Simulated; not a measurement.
# Np2Ir4, PBE: a self-consistent calculation at fixed positions

Program: an electronic-structure code (development build), plane waves with its own PAW datasets. The cell matches entry 1523574 of the Crystallography Open Database, at 1.007 times its volume per atom.

## Input

Lengths are in Å, energies in eV and positions fractional. Keys for the starting density, mixing and convergence are left out.

```yaml
crystal:
  lattice:
    - [0.0, 3.750037, 3.750037]
    - [3.750037, 0.0, 3.750037]
    - [3.750037, 3.750037, 0.0]
  atoms:
    - { symbol: Np, position: [0.0, 0.0, 0.0] }
    - { symbol: Np, position: [0.25, 0.25, 0.25] }
    - { symbol: Ir, position: [0.625, 0.625, 0.625] }
    - { symbol: Ir, position: [0.125, 0.625, 0.625] }
    - { symbol: Ir, position: [0.625, 0.625, 0.125] }
    - { symbol: Ir, position: [0.625, 0.125, 0.625] }
kpoints:
  mp_grid: { grid: [4, 4, 4], shift: [0.0, 0.0, 0.0] }
magnetization:
  spin_polarized: false
scf:
  occupations: { method: fermi_dirac }
  lower_state_search: "off"
hamiltonian:
  pseudopotentials: { kind: paw }
  xc: pbe
basis:
  ecutwfc: 420
```

## Result

- Free energy: -76872.4376 eV per cell, -12812.0729 eV per atom (its zero depends on the PAW datasets)
- Energy extrapolated to zero smearing: -76872.1488 eV per cell
- Valence electrons: 98
- k-points at the start of the run: 8
- Spin: not polarised

Electrons near each atom are the smooth valence density's integral over a sphere (radii in Å: Np 1.40, Ir 1.40). The spheres may overlap, only waves up to 11 Å⁻¹ are summed, and the values aren't ionic charges.

| Atom | Electrons |
|---|---|
| Np 1 | 12.16 |
| Np 2 | 12.16 |
| Ir 3 | 16.23 |
| Ir 4 | 16.23 |
| Ir 5 | 16.23 |
| Ir 6 | 16.23 |

Long-wave Fourier components of the smooth valence density, as the integral over the cell of the density times exp(-iG·r), in electrons:

| h k l | d, Å | Re | Im |
|---|---|---|---|
| 0 1 0 | 4.330 | -8.62 | 8.62 |
| 1 0 0 | 4.330 | -8.62 | 8.62 |
| 0 0 1 | 4.330 | -8.62 | 8.62 |
| 1 1 1 | 4.330 | -8.62 | -8.62 |
| 0 1 -1 | 2.652 | 10.4 | 0.00 |
| 1 0 -1 | 2.652 | 10.4 | 0.00 |
| 1 2 1 | 2.652 | 10.4 | 0.00 |
| 1 -1 0 | 2.652 | 10.4 | 0.00 |
| 2 1 1 | 2.652 | 10.4 | 0.00 |
| 1 1 2 | 2.652 | 10.4 | 0.00 |
| 0 2 1 | 2.261 | 13.7 | 13.7 |
| 1 1 -1 | 2.261 | 13.7 | -13.7 |
| 2 0 1 | 2.261 | 13.7 | 13.7 |
| 0 1 2 | 2.261 | 13.7 | 13.7 |

This state isn't known to be the ground state.
